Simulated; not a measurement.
# I2Sb2Se4Cu2, r2SCAN: a self-consistent calculation at fixed positions

Program: an electronic-structure code (development build), plane waves with its own PAW datasets. The cell is a slab in vacuum. It was generated, and needn't be a real material.

## Input

Lengths are in Å, energies in eV and positions fractional. Keys for the starting density, mixing and convergence are left out.

```yaml
crystal:
  lattice:
    - [10.210033, 0.0, 0.0]
    - [0.129222, -7.014031, 0.0]
    - [0.0, 0.0, 11.421592]
  atoms:
    - { symbol: I, position: [0.924241, 0.630636, 0.181091] }
    - { symbol: I, position: [0.083821, 0.14162, 0.259521] }
    - { symbol: Sb, position: [0.314826, 0.482312, 0.171613] }
    - { symbol: Sb, position: [0.69225, 0.260509, 0.312297] }
    - { symbol: Se, position: [0.753867, 0.097718, 0.079261] }
    - { symbol: Se, position: [0.276424, 0.846929, 0.029213] }
    - { symbol: Se, position: [0.551043, 0.619575, 0.206045] }
    - { symbol: Se, position: [0.463447, 0.140715, 0.283013] }
    - { symbol: Cu, position: [0.49658, 0.94117, 0.063136] }
    - { symbol: Cu, position: [0.013408, 0.953389, 0.053876] }
kpoints:
  mp_grid: { grid: [2, 3, 1], shift: [0.0, 0.5, 0.0] }
magnetization:
  spin_polarized: false
scf:
  occupations: { method: fermi_dirac }
  lower_state_search: "off"
hamiltonian:
  pseudopotentials: { kind: paw }
  xc: r2scan
basis:
  ecutwfc: 500
```

## Result

- Free energy: -63225.2850 eV per cell, -6322.5285 eV per atom (its zero depends on the PAW datasets)
- Energy extrapolated to zero smearing: -63225.1151 eV per cell
- Valence electrons: 166
- k-points at the start of the run: 4
- Spin: not polarised

Electrons near each atom are the smooth valence density's integral over a sphere (radii in Å: I 1.40, Sb 1.40, Se 1.40, Cu 1.40). The spheres may overlap, only waves up to 11 Å⁻¹ are summed, and the values aren't ionic charges.

| Atom | Electrons |
|---|---|
| I 1 | 14.98 |
| I 2 | 15.01 |
| Sb 3 | 12.74 |
| Sb 4 | 12.82 |
| Se 5 | 14.70 |
| Se 6 | 14.81 |
| Se 7 | 14.79 |
| Se 8 | 14.90 |
| Cu 9 | 18.06 |
| Cu 10 | 17.95 |

Long-wave Fourier components of the smooth valence density, as its integral over the cell times exp(-iG·r), in electrons:

| h k l | d, Å | Re | Im |
|---|---|---|---|
| 0 0 1 | 11.422 | 71.8 | -111 |
| 1 0 0 | 10.208 | -14.1 | -0.93 |
| 1 0 1 | 7.611 | 6.00 | 4.07 |
| 1 0 -1 | 7.611 | -2.85 | -20.5 |
| 0 1 0 | 7.014 | 38.1 | -1.31 |
| 0 1 1 | 5.977 | 20.4 | 22.9 |
| 0 1 -1 | 5.977 | 47.6 | 35.4 |
| 1 1 0 | 5.831 | 19.2 | 0.62 |
| 1 -1 0 | 5.732 | -9.94 | -4.87 |
| 0 0 2 | 5.711 | -17.9 | -53.0 |
| 1 1 1 | 5.194 | 16.5 | -5.32 |
| 1 1 -1 | 5.194 | 11.3 | 4.04 |
| 1 -1 1 | 5.123 | -14.5 | 4.66 |
| 1 -1 -1 | 5.123 | -4.98 | 12.7 |

This state isn't known to be the ground state.
